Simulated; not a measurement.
# SbF6, r2SCAN: a self-consistent calculation at fixed positions

Program: an electronic-structure code (development build), plane waves with its own PAW datasets. The system is an isolated atom, molecule or cluster in a periodic box.

## Input

Lengths are in Å, energies in eV and positions fractional. Keys for the starting density, mixing and convergence are left out.

```yaml
crystal:
  lattice:
    - [13.783652, 0.0, 0.0]
    - [0.0, 13.783652, 0.0]
    - [0.0, 0.0, 13.783652]
  atoms:
    - { symbol: Sb, position: [0.5, 0.5, 0.5] }
    - { symbol: F, position: [0.633269525, 0.5, 0.5] }
    - { symbol: F, position: [0.5, 0.633269525, 0.5] }
    - { symbol: F, position: [0.366730475, 0.5, 0.5] }
    - { symbol: F, position: [0.5, 0.366730475, 0.5] }
    - { symbol: F, position: [0.5, 0.5, 0.633269525] }
    - { symbol: F, position: [0.5, 0.5, 0.366730475] }
kpoints:
  mp_grid: { grid: [1, 1, 1], shift: [0.0, 0.0, 0.0] }
magnetization:
  spin_polarized: true
scf:
  occupations: { method: gaussian, width: 0.1054 }
hamiltonian:
  pseudopotentials: { kind: paw }
  xc: r2scan
basis:
  ecutwfc: 500
```

## Result

- Free energy: -11353.2949 eV per cell, -1621.8993 eV per atom (its zero depends on the PAW datasets)
- Energy extrapolated to zero smearing: -11353.2542 eV per cell
- Valence electrons: 57
- k-points at the start of the run: 1
- Spin: collinear
- Total spin moment of the cell: about 1.0 μB

Electrons near each atom are the smooth valence density's integral over a sphere (radii in Å: Sb 1.40, F 0.96). The spheres may overlap, only waves up to 11 Å⁻¹ are summed, and the values aren't ionic charges. The spin moments are the program's own, from other spheres that don't overlap.

| Atom | Electrons | Spin moment, μB |
|---|---|---|
| Sb 1 | 15.04 | -0.01 |
| F 2 | 6.73 | 0.16 |
| F 3 | 6.73 | 0.16 |
| F 4 | 6.73 | 0.16 |
| F 5 | 6.73 | 0.16 |
| F 6 | 6.73 | 0.16 |
| F 7 | 6.73 | 0.16 |

Long-wave Fourier components of the smooth valence density, as its integral over the cell times exp(-iG·r), in electrons:

| h k l | d, Å | Re | Im |
|---|---|---|---|
| 0 0 1 | 13.784 | -51.3 | 0.00 |
| 0 1 0 | 13.784 | -51.3 | 0.00 |
| 1 0 0 | 13.784 | -51.3 | 0.00 |
| 0 1 1 | 9.746 | 45.8 | 0.00 |
| 0 1 -1 | 9.746 | 45.8 | 0.00 |
| 1 0 1 | 9.746 | 45.8 | 0.00 |
| 1 0 -1 | 9.746 | 45.8 | 0.00 |
| 1 1 0 | 9.746 | 45.8 | 0.00 |
| 1 -1 0 | 9.746 | 45.8 | 0.00 |
| 1 1 1 | 7.958 | -40.5 | 0.00 |
| 1 1 -1 | 7.958 | -40.5 | 0.00 |
| 1 -1 1 | 7.958 | -40.5 | 0.00 |
| 1 -1 -1 | 7.958 | -40.5 | 0.00 |
| 0 0 2 | 6.892 | 38.2 | 0.00 |

This state isn't known to be the ground state.
